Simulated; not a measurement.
# Tl3S4, a composed functional: a self-consistent calculation at fixed positions

Program: an electronic-structure code (development build), plane waves with its own PAW datasets. The cell is a crystal's, with a point defect. It was generated, and needn't be a real material.

## Input

Lengths are in Å, energies in eV and positions fractional. Keys for the starting density, mixing and convergence are left out.

```yaml
crystal:
  lattice:
    - [-3.695897, 3.903328, 3.428618]
    - [3.854871, -3.82166, 3.517188]
    - [3.76213, 3.887893, -3.33505]
  atoms:
    - { symbol: Tl, position: [0.262009, 0.25489, 0.030987] }
    - { symbol: Tl, position: [0.682497, 0.737955, 0.011635] }
    - { symbol: Tl, position: [0.786164, 0.294921, 0.518391] }
    - { symbol: S, position: [0.687279, 0.213738, 0.864052] }
    - { symbol: S, position: [0.178082, 0.317058, 0.499022] }
    - { symbol: S, position: [0.313573, 0.846499, 0.146511] }
    - { symbol: S, position: [0.79381, 0.628418, 0.481128] }
kpoints:
  mp_grid: { grid: [4, 4, 4], shift: [0.5, 0.0, 0.5] }
magnetization:
  spin_polarized: false
scf:
  occupations: { method: fermi_dirac }
  lower_state_search: "off"
hamiltonian:
  pseudopotentials: { kind: paw }
  xc:
    exchange: { pbe: { weight: 1.0, kappa: 0.985, mu: 0.2363 } }
    correlation: { pbe: { weight: 1.0, beta: 0.0848 } }
basis:
  ecutwfc: 420
```

## Result

- Free energy: -38018.1791 eV per cell, -5431.1684 eV per atom (its zero depends on the PAW datasets)
- Energy extrapolated to zero smearing: -38018.0188 eV per cell
- Valence electrons: 63
- k-points at the start of the run: 32
- Spin: not polarised

Electrons near each atom are the smooth valence density's integral over a sphere (radii in Å: Tl 1.40, S 1.32). The spheres may overlap, only waves up to 11 Å⁻¹ are summed, and the values aren't ionic charges.

| Atom | Electrons |
|---|---|
| Tl 1 | 11.09 |
| Tl 2 | 11.10 |
| Tl 3 | 11.47 |
| S 4 | 5.04 |
| S 5 | 5.10 |
| S 6 | 4.99 |
| S 7 | 5.29 |

Long-wave Fourier components of the smooth valence density, as its integral over the cell times exp(-iG·r), in electrons:

| h k l | d, Å | Re | Im |
|---|---|---|---|
| 0 0 1 | 5.488 | 6.72 | -2.35 |
| 1 -1 0 | 5.399 | 5.84 | 0.28 |
| 0 1 0 | 5.250 | -5.35 | -11.3 |
| 1 0 0 | 5.242 | -2.96 | 9.28 |
| 0 1 -1 | 5.122 | 2.36 | 11.0 |
| 1 0 -1 | 5.013 | -4.12 | -10.9 |
| 1 -1 1 | 3.894 | 16.0 | -0.82 |
| 1 -1 -1 | 3.805 | 16.4 | 5.78 |
| 1 1 -1 | 3.469 | -9.28 | -1.71 |
| 1 0 1 | 3.172 | -14.0 | -7.08 |
| 0 1 1 | 3.149 | 9.71 | 6.41 |
| 1 -2 0 | 3.090 | -3.11 | -5.83 |
| 1 -2 1 | 3.086 | 8.90 | 6.60 |
| 2 -1 0 | 3.084 | 0.28 | -8.50 |

This state isn't known to be the ground state.
